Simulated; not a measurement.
# HfGe6Fe6, r2SCAN: a self-consistent calculation at fixed positions

Program: an electronic-structure code (development build), plane waves with its own PAW datasets. The cell matches entry 1008889 of the Crystallography Open Database, at 1.046 times its volume per atom.

## Input

Lengths are in Å, energies in eV and positions fractional. Keys for the starting density, mixing and convergence are left out.

```yaml
crystal:
  lattice:
    - [5.101025, 0.0, 0.0]
    - [-2.550512, 4.417619, 0.0]
    - [0.0, 0.0, 8.13616]
  atoms:
    - { symbol: Hf, position: [0.0, 0.0, 0.0] }
    - { symbol: Ge, position: [0.3333, 0.6667, 0.5] }
    - { symbol: Ge, position: [0.6666, 0.3333, 0.5] }
    - { symbol: Ge, position: [0.3333, 0.6667, 0.0] }
    - { symbol: Ge, position: [0.6666, 0.3333, 0.0] }
    - { symbol: Ge, position: [0.0, 0.0, 0.341] }
    - { symbol: Ge, position: [0.0, 0.0, 0.659] }
    - { symbol: Fe, position: [0.5, 0.0, 0.248] }
    - { symbol: Fe, position: [0.5, 0.5, 0.248] }
    - { symbol: Fe, position: [0.0, 0.5, 0.248] }
    - { symbol: Fe, position: [0.0, 0.5, 0.752] }
    - { symbol: Fe, position: [0.5, 0.5, 0.752] }
    - { symbol: Fe, position: [0.5, 0.0, 0.752] }
kpoints:
  mp_grid: { grid: [4, 4, 3], shift: [0.0, 0.0, 0.5] }
magnetization:
  spin_polarized: false
scf:
  occupations: { method: fermi_dirac }
  lower_state_search: "off"
hamiltonian:
  pseudopotentials: { kind: paw }
  xc: r2scan
basis:
  ecutwfc: 500
```

## Result

- Free energy: -68463.5528 eV per cell, -5266.4271 eV per atom (its zero depends on the PAW datasets)
- Energy extrapolated to zero smearing: -68463.2021 eV per cell
- Valence electrons: 206
- k-points at the start of the run: 14
- Spin: not polarised

Electrons near each atom are the smooth valence density's integral over a sphere (radii in Å: Hf 1.40, Ge 1.40, Fe 1.40). The spheres may overlap, only waves up to 11 Å⁻¹ are summed, and the values aren't ionic charges.

| Atom | Electrons |
|---|---|
| Hf 1 | 23.84 |
| Ge 2 | 13.12 |
| Ge 3 | 13.12 |
| Ge 4 | 13.32 |
| Ge 5 | 13.32 |
| Ge 6 | 13.08 |
| Ge 7 | 13.08 |
| Fe 8 | 16.03 |
| Fe 9 | 16.03 |
| Fe 10 | 16.03 |
| Fe 11 | 16.03 |
| Fe 12 | 16.03 |
| Fe 13 | 16.03 |

Long-wave Fourier components of the smooth valence density, as its integral over the cell times exp(-iG·r), in electrons:

| h k l | d, Å | Re | Im |
|---|---|---|---|
| 0 0 1 | 8.136 | 11.2 | 0.00 |
| 0 1 0 | 4.418 | -6.07 | 0.00 |
| 1 -1 0 | 4.418 | -6.08 | -0.01 |
| 1 0 0 | 4.418 | -6.08 | -0.01 |
| 0 0 2 | 4.068 | -23.5 | 0.00 |
| 0 1 1 | 3.882 | 7.76 | 0.00 |
| 0 1 -1 | 3.882 | 7.76 | 0.00 |
| 1 -1 1 | 3.882 | 7.76 | 0.00 |
| 1 -1 -1 | 3.882 | 7.76 | 0.00 |
| 1 0 1 | 3.882 | 7.76 | 0.00 |
| 1 0 -1 | 3.882 | 7.76 | 0.00 |
| 0 1 2 | 2.993 | 12.9 | 0.00 |
| 0 1 -2 | 2.993 | 12.9 | 0.00 |
| 1 0 2 | 2.993 | 12.9 | -0.01 |

This state isn't known to be the ground state.
